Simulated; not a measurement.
# Sr2TlNbO6, PBE: a self-consistent calculation at fixed positions

Program: an electronic-structure code (development build), plane waves with its own PAW datasets. The cell is a known structure type with other elements put in, at an estimated volume. It was generated, and needn't be a real material.

## Input

Lengths are in Å, energies in eV and positions fractional. Keys for the starting density, mixing and convergence are left out.

```yaml
crystal:
  lattice:
    - [0.0, 4.134753, 4.134753]
    - [4.134753, 0.0, 4.134753]
    - [4.134753, 4.134753, 0.0]
  atoms:
    - { symbol: Sr, position: [0.25, 0.25, 0.25] }
    - { symbol: Sr, position: [0.75, 0.75, 0.75] }
    - { symbol: Tl, position: [0.0, 0.0, 0.0] }
    - { symbol: Nb, position: [0.5, 0.5, 0.5] }
    - { symbol: O, position: [0.7451, 0.2549, 0.2549] }
    - { symbol: O, position: [0.2549, 0.7451, 0.2549] }
    - { symbol: O, position: [0.2549, 0.7451, 0.7451] }
    - { symbol: O, position: [0.7451, 0.2549, 0.7451] }
    - { symbol: O, position: [0.2549, 0.2549, 0.7451] }
    - { symbol: O, position: [0.7451, 0.7451, 0.2549] }
kpoints:
  mp_grid: { grid: [4, 4, 4], shift: [0.0, 0.0, 0.0] }
magnetization:
  spin_polarized: false
scf:
  occupations: { method: fermi_dirac }
  lower_state_search: "off"
hamiltonian:
  pseudopotentials: { kind: paw }
  xc: pbe
basis:
  ecutwfc: 420
```

## Result

- Free energy: -26496.6374 eV per cell, -2649.6637 eV per atom (its zero depends on the PAW datasets)
- Energy extrapolated to zero smearing: -26496.6374 eV per cell
- Valence electrons: 82
- k-points at the start of the run: 8
- Spin: not polarised

Electrons near each atom are the smooth valence density's integral over a sphere (radii in Å: Sr 1.40, Tl 1.40, Nb 1.40, O 0.95). The spheres may overlap, only waves up to 11 Å⁻¹ are summed, and the values aren't ionic charges.

| Atom | Electrons |
|---|---|
| Sr 1 | 7.95 |
| Sr 2 | 7.95 |
| Tl 3 | 11.79 |
| Nb 4 | 11.80 |
| O 5 | 5.71 |
| O 6 | 5.71 |
| O 7 | 5.71 |
| O 8 | 5.71 |
| O 9 | 5.71 |
| O 10 | 5.71 |

Long-wave Fourier components of the smooth valence density, as its integral over the cell times exp(-iG·r), in electrons:

| h k l | d, Å | Re | Im |
|---|---|---|---|
| 0 0 1 | 4.774 | -0.80 | 0.00 |
| 0 1 0 | 4.774 | -0.80 | 0.00 |
| 1 0 0 | 4.774 | -0.80 | 0.00 |
| 1 1 1 | 4.774 | -0.80 | 0.00 |
| 0 1 1 | 4.135 | 15.7 | 0.00 |
| 1 0 1 | 4.135 | 15.7 | 0.00 |
| 1 1 0 | 4.135 | 15.7 | 0.00 |
| 0 1 -1 | 2.924 | 13.2 | 0.00 |
| 1 0 -1 | 2.924 | 13.2 | 0.00 |
| 1 1 2 | 2.924 | 13.2 | 0.00 |
| 1 2 1 | 2.924 | 13.2 | 0.00 |
| 1 -1 0 | 2.924 | 13.2 | 0.00 |
| 2 1 1 | 2.924 | 13.2 | 0.00 |
| 0 1 2 | 2.493 | 0.56 | 0.00 |

This state isn't known to be the ground state.
